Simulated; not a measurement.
# Sr2Cu3S2O2, PBE: a self-consistent calculation at fixed positions

Program: an electronic-structure code (development build), plane waves with its own PAW datasets. The cell matches entry 1521705 of the Crystallography Open Database, at 0.974 times its volume per atom.

## Input

Lengths are in Å, energies in eV and positions fractional. Keys for the starting density, mixing and convergence are left out.

```yaml
crystal:
  lattice:
    - [0.0, 3.887707, 0.0]
    - [3.887707, 0.0, 0.0]
    - [1.943853, 1.943853, -9.033712]
  atoms:
    - { symbol: Sr, position: [0.5921, 0.5921, 0.8158] }
    - { symbol: Sr, position: [0.4079, 0.4079, 0.1842] }
    - { symbol: Cu, position: [0.0, 0.0, 0.0] }
    - { symbol: S, position: [0.171, 0.171, 0.658] }
    - { symbol: S, position: [0.829, 0.829, 0.342] }
    - { symbol: Cu, position: [0.25, 0.75, 0.5] }
    - { symbol: Cu, position: [0.75, 0.25, 0.5] }
    - { symbol: O, position: [0.0, 0.5, 0.0] }
    - { symbol: O, position: [0.5, 0.0, 0.0] }
kpoints:
  mp_grid: { grid: [5, 5, 2], shift: [0.0, 0.0, 0.0] }
magnetization:
  spin_polarized: false
scf:
  occupations: { method: fermi_dirac }
  lower_state_search: "off"
hamiltonian:
  pseudopotentials: { kind: paw }
  xc: pbe
basis:
  ecutwfc: 420
```

## Result

- Free energy: -29909.8517 eV per cell, -3323.3169 eV per atom (its zero depends on the PAW datasets)
- Energy extrapolated to zero smearing: -29909.8324 eV per cell
- Valence electrons: 101
- k-points at the start of the run: 18
- Spin: not polarised

Electrons near each atom are the smooth valence density's integral over a sphere (radii in Å: Sr 1.40, Cu 1.40, S 1.32, O 0.95). The spheres may overlap, only waves up to 11 Å⁻¹ are summed, and the values aren't ionic charges.

| Atom | Electrons |
|---|---|
| Sr 1 | 8.11 |
| Sr 2 | 8.11 |
| Cu 3 | 19.16 |
| S 4 | 5.46 |
| S 5 | 5.46 |
| Cu 6 | 18.65 |
| Cu 7 | 18.65 |
| O 8 | 5.69 |
| O 9 | 5.69 |

Long-wave Fourier components of the smooth valence density, as its integral over the cell times exp(-iG·r), in electrons:

| h k l | d, Å | Re | Im |
|---|---|---|---|
| 0 0 1 | 9.034 | -5.47 | 0.00 |
| 0 0 2 | 4.517 | 48.2 | 0.00 |
| 0 1 0 | 3.801 | 9.37 | 0.00 |
| 0 1 1 | 3.801 | 9.37 | 0.00 |
| 1 0 0 | 3.801 | 9.37 | 0.00 |
| 1 0 1 | 3.801 | 9.37 | 0.00 |
| 0 1 2 | 3.266 | 10.6 | 0.00 |
| 0 1 -1 | 3.266 | 10.6 | 0.00 |
| 1 0 2 | 3.266 | 10.6 | 0.00 |
| 1 0 -1 | 3.266 | 10.6 | 0.00 |
| 0 0 3 | 3.011 | -9.22 | 0.00 |
| 1 1 1 | 2.749 | -9.76 | 0.00 |
| 1 -1 0 | 2.749 | -9.76 | 0.00 |
| 0 1 3 | 2.647 | 23.7 | 0.00 |

This state isn't known to be the ground state.
